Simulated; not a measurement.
# Pr2Rh4, PBE: a self-consistent calculation at fixed positions

Program: an electronic-structure code (development build), plane waves with its own PAW datasets. The cell is a known structure type with other elements put in, then strained and with its atoms displaced. It was generated, and needn't be a real material.

## Input

Lengths are in Å, energies in eV and positions fractional. Keys for the starting density, mixing and convergence are left out.

```yaml
crystal:
  lattice:
    - [2.114988, 3.888811, 0.015736]
    - [-2.396067, 4.051092, -0.002525]
    - [0.029515, 0.012328, 7.548309]
  atoms:
    - { symbol: Pr, position: [0.977099, 0.017637, 0.251501], spin: 2, spin_axis: [1.0, 0.0, 0.0] }
    - { symbol: Pr, position: [0.028637, 0.988028, 0.74957], spin: 2, spin_axis: [-0.5, 0.86602, 0.0] }
    - { symbol: Rh, position: [0.360724, 0.331644, 0.042491], spin: 1, spin_axis: [-0.49999, -0.86603, 0.0] }
    - { symbol: Rh, position: [0.667888, 0.665095, 0.54434], spin: 1, spin_axis: [1.0, 1.0e-05, 0.0] }
    - { symbol: Rh, position: [0.326898, 0.329813, 0.462386], spin: 1, spin_axis: [-0.50002, 0.86602, 0.0] }
    - { symbol: Rh, position: [0.64134, 0.666945, 0.955455], spin: 1, spin_axis: [-0.49998, -0.86604, 0.0] }
kpoints:
  mp_grid: { grid: [5, 5, 3], shift: [0.5, 0.0, 0.0] }
magnetization:
  noncollinear: true
  spin_orbit: false
scf:
  occupations: { method: fermi_dirac, width: 0.0872 }
hamiltonian:
  pseudopotentials: { kind: paw }
  xc: pbe
basis:
  ecutwfc: 420
```

## Result

- Free energy: -39482.2810 eV per cell, -6580.3802 eV per atom (its zero depends on the PAW datasets)
- Energy extrapolated to zero smearing: -39482.0757 eV per cell
- Valence electrons: 94
- k-points at the start of the run: 38
- Spin: spinor wavefunctions
- Total spin moment of the cell: about (1.4, 2.4, 0.0) μB

Electrons near each atom are the smooth valence density's integral over a sphere (radii in Å: Pr 1.40, Rh 1.40). The spheres may overlap, only waves up to 11 Å⁻¹ are summed, and the values aren't ionic charges. The spin moments are the program's own, under a smooth weight round each atom that overlaps its neighbours', so an atom can show some of a neighbour's spin and they needn't add up to the total.

| Atom | Electrons | Spin moment (x, y, z), μB |
|---|---|---|
| Pr 1 | 10.41 | 0.90, 1.60, 0.00 |
| Pr 2 | 10.42 | 0.89, 1.58, 0.00 |
| Rh 3 | 16.13 | -0.16, -0.29, 0.00 |
| Rh 4 | 16.14 | -0.15, -0.27, 0.00 |
| Rh 5 | 16.13 | -0.15, -0.27, 0.00 |
| Rh 6 | 16.14 | -0.16, -0.29, 0.00 |

Long-wave Fourier components of the smooth valence density, as its integral over the cell times exp(-iG·r), in electrons:

| h k l | d, Å | Re | Im |
|---|---|---|---|
| 0 0 1 | 7.548 | -0.26 | 0.84 |
| 0 1 0 | 4.040 | -10.2 | -0.55 |
| 1 1 0 | 3.962 | -7.41 | -0.98 |
| 1 0 0 | 3.800 | -13.6 | -0.37 |
| 0 0 2 | 3.774 | 28.6 | -0.55 |
| 0 1 -1 | 3.570 | 12.4 | 0.63 |
| 0 1 1 | 3.554 | -12.4 | -0.19 |
| 1 1 1 | 3.514 | 16.2 | 0.16 |
| 1 1 -1 | 3.503 | -8.33 | 0.53 |
| 1 0 1 | 3.406 | -11.6 | -0.07 |
| 1 0 -1 | 3.382 | 4.39 | 0.77 |
| 0 1 -2 | 2.765 | -26.2 | -0.89 |
| 0 1 2 | 2.751 | -27.0 | -0.06 |
| 1 1 2 | 2.738 | -23.3 | 0.62 |

This state isn't known to be the ground state. An open f shell has many self-consistent states, and a run often ends in a higher one.
